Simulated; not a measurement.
# InRu, a composed functional: a self-consistent calculation at fixed positions

Program: an electronic-structure code (development build), plane waves with its own PAW datasets. The cell is a known structure type with other elements put in, at an estimated volume. It was generated, and needn't be a real material.

## Input

Lengths are in Å, energies in eV and positions fractional. Keys for the starting density, mixing and convergence are left out.

```yaml
crystal:
  lattice:
    - [3.322653, 0.0, 0.0]
    - [0.0, 3.322653, 0.0]
    - [0.0, 0.0, 3.528062]
  atoms:
    - { symbol: In, position: [0.5, 0.5, 0.5] }
    - { symbol: Ru, position: [0.0, 0.0, 0.0] }
kpoints:
  mp_grid: { grid: [5, 5, 5], shift: [0.5, 0.5, 0.0] }
magnetization:
  spin_polarized: false
scf:
  occupations: { method: fermi_dirac, width: 0.0119 }
  lower_state_search: "off"
hamiltonian:
  pseudopotentials: { kind: paw }
  xc: { exchange: { slater: 0.12, b88: 0.88 }, correlation: pbe }
basis:
  ecutwfc: 420
```

## Result

- Free energy: -11463.6744 eV per cell, -5731.8372 eV per atom (its zero depends on the PAW datasets)
- Energy extrapolated to zero smearing: -11463.6732 eV per cell
- Valence electrons: 29
- k-points at the start of the run: 18
- Spin: not polarised

Electrons near each atom are the smooth valence density's integral over a sphere (radii in Å: In 1.40, Ru 1.40). The spheres may overlap, only waves up to 11 Å⁻¹ are summed, and the values aren't ionic charges.

| Atom | Electrons |
|---|---|
| In 1 | 11.47 |
| Ru 2 | 14.86 |

Long-wave Fourier components of the smooth valence density, as its integral over the cell times exp(-iG·r), in electrons:

| h k l | d, Å | Re | Im |
|---|---|---|---|
| 0 0 1 | 3.528 | 2.45 | 0.00 |
| 0 1 0 | 3.323 | 2.32 | 0.00 |
| 1 0 0 | 3.323 | 2.32 | 0.00 |
| 0 1 1 | 2.419 | 13.7 | 0.00 |
| 0 1 -1 | 2.419 | 13.7 | 0.00 |
| 1 0 1 | 2.419 | 13.7 | 0.00 |
| 1 0 -1 | 2.419 | 13.7 | 0.00 |
| 1 1 0 | 2.349 | 13.2 | 0.00 |
| 1 -1 0 | 2.349 | 13.2 | 0.00 |
| 1 1 1 | 1.956 | 0.98 | 0.00 |
| 1 1 -1 | 1.956 | 0.98 | 0.00 |
| 1 -1 1 | 1.956 | 0.98 | 0.00 |
| 1 -1 -1 | 1.956 | 0.98 | 0.00 |
| 0 0 2 | 1.764 | 8.48 | 0.00 |

This state isn't known to be the ground state.
